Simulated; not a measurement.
# Ni2In3, a composed functional: a self-consistent calculation at fixed positions

Program: an electronic-structure code (development build), plane waves with its own PAW datasets. The cell is a crystal's, with a point defect. It was generated, and needn't be a real material.

## Input

Lengths are in Å, energies in eV and positions fractional. Keys for the starting density, mixing and convergence are left out.

```yaml
crystal:
  lattice:
    - [2.219531, 3.950516, 0.148472]
    - [-2.094652, 3.878418, 0.035208]
    - [0.134163, 0.125615, 5.175944]
  atoms:
    - { symbol: Ni, position: [0.374679, 0.24158, 0.124526] }
    - { symbol: In, position: [0.656148, 0.689961, 0.81963] }
    - { symbol: In, position: [0.45203, 0.259128, 0.645349] }
    - { symbol: Ni, position: [0.691557, 0.622045, 0.368445] }
    - { symbol: In, position: [0.946735, 0.030677, 0.974492] }
kpoints:
  mp_grid: { grid: [5, 5, 4], shift: [0.0, 0.5, 0.0] }
magnetization:
  spin_polarized: false
scf:
  occupations: { method: gaussian, width: 0.1442 }
  lower_state_search: "off"
hamiltonian:
  pseudopotentials: { kind: paw }
  xc: { exchange: pbe, correlation: pbe }
basis:
  ecutwfc: 420
```

## Result

- Free energy: -28468.5475 eV per cell, -5693.7095 eV per atom (its zero depends on the PAW datasets)
- Energy extrapolated to zero smearing: -28468.5324 eV per cell
- Valence electrons: 75
- k-points at the start of the run: 51
- Spin: not polarised

Electrons near each atom are the smooth valence density's integral over a sphere (radii in Å: Ni 1.38, In 1.40). The spheres may overlap, only waves up to 11 Å⁻¹ are summed, and the values aren't ionic charges.

| Atom | Electrons |
|---|---|
| Ni 1 | 17.79 |
| In 2 | 12.13 |
| In 3 | 11.89 |
| Ni 4 | 17.52 |
| In 5 | 11.85 |

Long-wave Fourier components of the smooth valence density, as the integral over the cell of the density times exp(-iG·r), in electrons:

| h k l | d, Å | Re | Im |
|---|---|---|---|
| 0 0 1 | 5.167 | 8.87 | -3.93 |
| 1 1 0 | 3.910 | -15.5 | -1.21 |
| 1 0 0 | 3.824 | -21.2 | 11.2 |
| 0 1 0 | 3.725 | -4.96 | -6.86 |
| 1 1 1 | 3.190 | 0.03 | 16.1 |
| 1 0 1 | 3.179 | 4.56 | -7.25 |
| 0 1 -1 | 3.054 | 16.6 | -15.1 |
| 1 1 -1 | 3.050 | 6.27 | 2.09 |
| 0 1 1 | 2.991 | 10.8 | -5.00 |
| 1 0 -1 | 2.978 | 7.80 | -11.0 |
| 0 0 2 | 2.583 | -0.44 | 0.79 |
| 2 1 0 | 2.261 | 36.4 | -2.08 |
| 1 0 2 | 2.211 | -15.7 | 6.60 |
| 1 1 2 | 2.203 | 33.7 | 7.79 |

This state isn't known to be the ground state. Spin polarisation was switched off, and a magnetic state may lie much lower.
